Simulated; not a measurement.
# NaZn4As3, PBEsol: a self-consistent calculation at fixed positions

Program: an electronic-structure code (development build), plane waves with its own PAW datasets. The cell is strained, with displaced atoms. It was generated, and needn't be a real material.

## Input

Lengths are in Å, energies in eV and positions fractional. Keys for the starting density, mixing and convergence are left out.

```yaml
crystal:
  lattice:
    - [2.136949, 3.707209, 0.017868]
    - [-2.12876, 3.702481, 0.02161]
    - [-0.01256, -2.410019, 11.244481]
  atoms:
    - { symbol: Na, position: [0.493226, 0.489143, 0.514578] }
    - { symbol: Zn, position: [0.102091, 0.125302, 0.289557] }
    - { symbol: Zn, position: [0.885878, 0.95979, 0.709441] }
    - { symbol: Zn, position: [0.320316, 0.273065, 0.892017] }
    - { symbol: Zn, position: [0.709567, 0.735962, 0.101544] }
    - { symbol: As, position: [0.241483, 0.260207, 0.668662] }
    - { symbol: As, position: [0.821651, 0.729077, 0.315288] }
    - { symbol: As, position: [0.993386, 0.043721, 0.986164] }
kpoints:
  mp_grid: { grid: [5, 5, 2], shift: [0.0, 0.0, 0.0] }
magnetization:
  spin_polarized: false
scf:
  occupations: { method: fermi_dirac }
  lower_state_search: "off"
hamiltonian:
  pseudopotentials: { kind: paw }
  xc: pbesol
basis:
  ecutwfc: 420
```

## Result

- Free energy: -29039.3255 eV per cell, -3629.9157 eV per atom (its zero depends on the PAW datasets)
- Energy extrapolated to zero smearing: -29039.3117 eV per cell
- Valence electrons: 102
- k-points at the start of the run: 26
- Spin: not polarised

Electrons near each atom are the smooth valence density's integral over a sphere (radii in Å: Na 1.40, Zn 1.40, As 1.40). The spheres may overlap, only waves up to 11 Å⁻¹ are summed, and the values aren't ionic charges.

| Atom | Electrons |
|---|---|
| Na 1 | 8.28 |
| Zn 2 | 11.29 |
| Zn 3 | 11.24 |
| Zn 4 | 11.13 |
| Zn 5 | 11.07 |
| As 6 | 14.20 |
| As 7 | 14.24 |
| As 8 | 14.00 |

Long-wave Fourier components of the smooth valence density, as its integral over the cell times exp(-iG·r), in electrons:

| h k l | d, Å | Re | Im |
|---|---|---|---|
| 0 0 1 | 11.257 | 5.50 | 1.77 |
| 0 0 2 | 5.629 | -8.35 | -0.70 |
| 0 0 3 | 3.752 | 31.9 | 8.01 |
| 1 0 0 | 3.680 | 17.9 | 0.17 |
| 1 1 -1 | 3.678 | 17.2 | -8.83 |
| 0 1 0 | 3.674 | 14.9 | -7.83 |
| 1 1 0 | 3.627 | -13.8 | 2.33 |
| 1 0 -1 | 3.612 | -10.9 | 7.92 |
| 0 1 -1 | 3.603 | -9.78 | -3.24 |
| 1 0 1 | 3.394 | 25.1 | -2.36 |
| 0 1 1 | 3.392 | 35.0 | 2.72 |
| 1 1 -2 | 3.379 | 22.0 | -3.78 |
| 1 1 1 | 3.263 | -18.2 | 2.56 |
| 1 0 -2 | 3.240 | -18.0 | -5.01 |

This state isn't known to be the ground state.
